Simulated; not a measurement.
# Ni2Si2Yb, r2SCAN: a self-consistent calculation at fixed positions

Program: an electronic-structure code (development build), plane waves with its own PAW datasets. The cell is strained, with displaced atoms. It was generated, and needn't be a real material.

## Input

Lengths are in Å, energies in eV and positions fractional. Keys for the starting density, mixing and convergence are left out.

```yaml
crystal:
  lattice:
    - [-0.018372, 3.854642, 0.005523]
    - [3.964739, -0.018372, 0.037401]
    - [1.927569, 1.9114, -4.814097]
  atoms:
    - { symbol: Ni, position: [0.768143, 0.244523, 0.461343], spin: 0.48 }
    - { symbol: Ni, position: [0.230714, 0.747684, 0.52161], spin: 0.48 }
    - { symbol: Si, position: [0.375194, 0.375144, 0.220112] }
    - { symbol: Si, position: [0.632728, 0.658881, 0.74281] }
    - { symbol: Yb, position: [0.046326, 0.973128, 0.976328], spin: -2.83 }
kpoints:
  mp_grid: { grid: [5, 5, 4], shift: [0.5, 0.0, 0.0] }
magnetization:
  spin_polarized: true
scf:
  occupations: { method: fermi_dirac, width: 0.0828 }
  lower_state_search: "off"
hamiltonian:
  pseudopotentials: { kind: paw }
  xc: r2scan
basis:
  ecutwfc: 500
```

## Result

- Free energy: -26777.7981 eV per cell, -5355.5596 eV per atom (its zero depends on the PAW datasets)
- Valence electrons: 68
- Spin: collinear
- Total spin moment of the cell: about -0.3 μB

Electrons near each atom are the smooth valence density's integral over a sphere (radii in Å: Ni 1.38, Si 1.40, Yb 1.40). The spheres may overlap, only waves up to 11 Å⁻¹ are summed, and the values aren't ionic charges. The spin moments are the program's own, from other spheres that don't overlap.

| Atom | Electrons | Spin moment, μB |
|---|---|---|
| Ni 1 | 18.04 | 0.01 |
| Ni 2 | 18.05 | 0.01 |
| Si 3 | 3.79 | 0.00 |
| Si 4 | 3.97 | 0.00 |
| Yb 5 | 22.14 | -0.33 |

Long-wave Fourier components of the smooth valence density, as its integral over the cell times exp(-iG·r), in electrons:

| h k l | d, Å | Re | Im |
|---|---|---|---|
| 0 0 1 | 4.835 | -11.1 | 1.37 |
| 0 1 0 | 3.692 | 16.1 | 3.36 |
| 0 1 1 | 3.644 | 8.55 | 5.23 |
| 1 0 0 | 3.584 | 18.5 | -5.14 |
| 1 0 1 | 3.577 | 17.4 | -2.70 |
| 1 -1 0 | 2.777 | -10.4 | -6.23 |
| 1 1 1 | 2.751 | -8.84 | -1.76 |
| 0 1 -1 | 2.524 | 19.9 | -0.02 |
| 0 1 2 | 2.478 | 22.6 | 7.75 |
| 1 0 -1 | 2.476 | 6.23 | -5.86 |
| 1 0 2 | 2.469 | 8.58 | -0.50 |
| 1 -1 1 | 2.419 | 37.5 | -3.53 |
| 0 0 2 | 2.417 | 34.8 | 6.30 |
| 1 1 0 | 2.406 | 37.7 | -1.02 |

This state isn't known to be the ground state.
